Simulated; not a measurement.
# Tb2Co4, r2SCAN: a self-consistent calculation at fixed positions

Program: an electronic-structure code (development build), plane waves with its own PAW datasets. The cell is a known structure type with other elements put in, then strained and with its atoms displaced. It was generated, and needn't be a real material.

## Input

Lengths are in Å, energies in eV and positions fractional. Keys for the starting density, mixing and convergence are left out.

```yaml
crystal:
  lattice:
    - [-0.002224, 3.495105, 3.507977]
    - [3.503976, -0.004603, 3.510356]
    - [3.504722, 3.49823, -0.005349]
  atoms:
    - { symbol: Tb, position: [0.992878, 0.0017, 0.988269] }
    - { symbol: Tb, position: [0.257432, 0.269242, 0.234967] }
    - { symbol: Co, position: [0.629842, 0.613675, 0.608965] }
    - { symbol: Co, position: [0.099356, 0.631251, 0.634934] }
    - { symbol: Co, position: [0.620433, 0.619282, 0.106327] }
    - { symbol: Co, position: [0.63414, 0.123132, 0.631839] }
kpoints:
  mp_grid: { grid: [5, 5, 5], shift: [0.0, 0.0, 0.0] }
magnetization:
  spin_polarized: false
scf:
  occupations: { method: fermi_dirac, width: 0.0508 }
  lower_state_search: standard
hamiltonian:
  pseudopotentials: { kind: paw }
  xc: r2scan
basis:
  ecutwfc: 500
```

## Result

- Free energy: -40428.0971 eV per cell, -6738.0162 eV per atom (its zero depends on the PAW datasets)
- Energy extrapolated to zero smearing: -40428.0681 eV per cell
- Valence electrons: 106
- k-points at the start of the run: 63
- Spin: not polarised

Electrons near each atom are the smooth valence density's integral over a sphere (radii in Å: Tb 1.40, Co 1.39). The spheres may overlap, only waves up to 11 Å⁻¹ are summed, and the values aren't ionic charges.

| Atom | Electrons |
|---|---|
| Tb 1 | 17.00 |
| Tb 2 | 17.03 |
| Co 3 | 17.01 |
| Co 4 | 16.99 |
| Co 5 | 17.01 |
| Co 6 | 16.99 |

Long-wave Fourier components of the smooth valence density, as its integral over the cell times exp(-iG·r), in electrons:

| h k l | d, Å | Re | Im |
|---|---|---|---|
| 0 0 1 | 4.051 | -3.63 | 8.51 |
| 0 1 0 | 4.050 | -8.43 | 5.52 |
| 1 0 0 | 4.046 | -4.73 | 9.16 |
| 1 1 1 | 4.043 | -5.00 | -4.69 |
| 1 1 0 | 3.512 | 0.58 | 2.53 |
| 0 1 1 | 3.506 | -0.73 | 1.27 |
| 1 0 1 | 3.499 | -3.81 | 0.80 |
| 1 0 -1 | 2.482 | 19.6 | -4.81 |
| 0 1 -1 | 2.481 | 19.3 | -2.68 |
| 1 2 1 | 2.480 | 19.3 | 0.21 |
| 1 -1 0 | 2.477 | 19.6 | -1.44 |
| 2 1 1 | 2.476 | 19.3 | -2.70 |
| 1 1 2 | 2.476 | 20.0 | -5.60 |
| 1 1 -1 | 2.118 | 21.5 | -21.0 |

This state isn't known to be the ground state.
